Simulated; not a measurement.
# Sn2Lu2Ag2, PBE0: a self-consistent calculation at fixed positions

Program: an electronic-structure code (development build), plane waves with its own PAW datasets. The cell matches entry 7209347 of the Crystallography Open Database, at 0.976 times its volume per atom.

## Input

Lengths are in Å, energies in eV and positions fractional. Keys for the starting density, mixing and convergence are left out.

```yaml
crystal:
  lattice:
    - [4.597681, 0.0, 0.0]
    - [-2.29884, 3.98171, 0.0]
    - [0.0, 0.0, 7.17377]
  atoms:
    - { symbol: Sn, position: [0.3333, 0.6667, 0.279] }
    - { symbol: Sn, position: [0.6666, 0.3333, 0.779] }
    - { symbol: Lu, position: [0.0, 0.0, 0.0] }
    - { symbol: Lu, position: [0.0, 0.0, 0.5] }
    - { symbol: Ag, position: [0.3333, 0.6667, 0.685] }
    - { symbol: Ag, position: [0.6666, 0.3333, 0.185] }
kpoints:
  mp_grid: { grid: [3, 3, 2], shift: [0, 0, 0] }
magnetization:
  spin_polarized: false
scf:
  occupations: { method: fermi_dirac }
hamiltonian:
  pseudopotentials: { kind: paw }
  xc: pbe0
basis:
  ecutwfc: 420
```

## Result

The hybrid ran on the mesh above. Its free energy and density were then corrected to a 5×5×3 mesh, by adding the change that a PBE run showed between the two meshes.

- Free energy: -56704.8291 eV per cell, -9450.8048 eV per atom (its zero depends on the PAW datasets)
- Valence electrons: 116
- k-points at the start of the run: 8
- Spin: not polarised

Electrons near each atom are the smooth valence density's integral over a sphere (radii in Å: Sn 1.40, Lu 1.40, Ag 1.40). The spheres may overlap, only waves up to 11 Å⁻¹ are summed, and the values aren't ionic charges.

| Atom | Electrons |
|---|---|
| Sn 1 | 12.47 |
| Sn 2 | 12.47 |
| Lu 3 | 22.80 |
| Lu 4 | 22.80 |
| Ag 5 | 18.30 |
| Ag 6 | 18.30 |

Long-wave Fourier components of the smooth valence density, as its integral over the cell times exp(-iG·r), in electrons:

| h k l | d, Å | Re | Im |
|---|---|---|---|
| 0 1 0 | 3.982 | 14.4 | 0.00 |
| 1 -1 0 | 3.982 | 14.4 | -0.01 |
| 1 0 0 | 3.982 | 14.4 | -0.01 |
| 0 0 2 | 3.587 | 0.60 | -13.9 |
| 0 1 1 | 3.481 | -6.43 | -12.5 |
| 0 1 -1 | 3.481 | 6.43 | -12.5 |
| 1 -1 1 | 3.481 | -6.44 | -12.5 |
| 1 -1 -1 | 3.481 | 6.45 | -12.5 |
| 1 0 1 | 3.481 | 6.44 | 12.5 |
| 1 0 -1 | 3.481 | -6.45 | 12.5 |
| 0 1 2 | 2.665 | 46.4 | 5.74 |
| 0 1 -2 | 2.665 | 46.4 | -5.74 |
| 1 0 2 | 2.665 | 46.4 | 5.74 |
| 1 0 -2 | 2.665 | 46.4 | -5.73 |

This state isn't known to be the ground state.
